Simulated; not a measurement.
# C3NH9, r2SCAN: a self-consistent calculation at fixed positions

Program: an electronic-structure code (development build), plane waves with its own PAW datasets. The system is an isolated atom, molecule or cluster in a periodic box.

## Input

Lengths are in Å, energies in eV and positions fractional. Keys for the starting density, mixing and convergence are left out.

```yaml
crystal:
  lattice:
    - [12.808154, 0.0, 0.0]
    - [0.0, 13.998357, 0.0]
    - [0.0, 0.0, 11.774659]
  atoms:
    - { symbol: C, position: [0.500992794, 0.440439279, 0.524342346] }
    - { symbol: C, position: [0.506667198, 0.532908253, 0.462004157] }
    - { symbol: "N", position: [0.422957455, 0.377255924, 0.471289001] }
    - { symbol: C, position: [0.560913175, 0.607824437, 0.5275179] }
    - { symbol: H, position: [0.576016042, 0.406747797, 0.523838608] }
    - { symbol: H, position: [0.482320174, 0.453924109, 0.612275977] }
    - { symbol: H, position: [0.546327491, 0.522712551, 0.384064325] }
    - { symbol: H, position: [0.428462205, 0.558690859, 0.443949977] }
    - { symbol: H, position: [0.412794356, 0.323054093, 0.532359109] }
    - { symbol: H, position: [0.353074041, 0.415100572, 0.479200839] }
    - { symbol: H, position: [0.646925959, 0.593248335, 0.524351031] }
    - { symbol: H, position: [0.541862072, 0.603499565, 0.615935675] }
    - { symbol: H, position: [0.546089578, 0.676945907, 0.500333846] }
kpoints:
  mp_grid: { grid: [1, 1, 1], shift: [0.0, 0.0, 0.0] }
magnetization:
  spin_polarized: false
scf:
  occupations: { method: fixed }
  lower_state_search: "off"
hamiltonian:
  pseudopotentials: { kind: paw }
  xc: r2scan
basis:
  ecutwfc: 500
```

## Result

- Free energy: -1285.1392 eV per cell, -98.8569 eV per atom (its zero depends on the PAW datasets)
- Valence electrons: 26
- k-points at the start of the run: 1
- Spin: not polarised

Electrons near each atom are the smooth valence density's integral over a sphere (radii in Å: C 1.06, N 1.02, H 0.66). The spheres may overlap, only waves up to 11 Å⁻¹ are summed, and the values aren't ionic charges.

| Atom | Electrons |
|---|---|
| C 1 | 4.82 |
| C 2 | 4.84 |
| N 3 | 5.40 |
| C 4 | 4.77 |
| H 5 | 0.92 |
| H 6 | 0.92 |
| H 7 | 0.93 |
| H 8 | 0.90 |
| H 9 | 0.92 |
| H 10 | 0.93 |
| H 11 | 0.85 |
| H 12 | 0.91 |
| H 13 | 0.95 |

Long-wave Fourier components of the smooth valence density, as its integral over the cell times exp(-iG·r), in electrons:

| h k l | d, Å | Re | Im |
|---|---|---|---|
| 0 1 0 | 13.998 | -20.9 | -1.33 |
| 1 0 0 | 12.808 | -23.3 | -0.40 |
| 0 0 1 | 11.775 | -24.0 | -0.01 |
| 1 1 0 | 9.450 | 15.0 | 1.12 |
| 1 -1 0 | 9.450 | 22.7 | -0.96 |
| 0 1 1 | 9.011 | 18.6 | 1.50 |
| 0 1 -1 | 9.011 | 19.9 | 1.25 |
| 1 0 1 | 8.668 | 20.6 | 0.42 |
| 1 0 -1 | 8.668 | 22.4 | 0.47 |
| 1 1 1 | 7.370 | -12.6 | -1.34 |
| 1 1 -1 | 7.370 | -14.9 | -1.11 |
| 1 -1 1 | 7.370 | -20.8 | 0.89 |
| 1 -1 -1 | 7.370 | -21.1 | 1.02 |
| 0 2 0 | 6.999 | 9.43 | 1.68 |

This state isn't known to be the ground state.
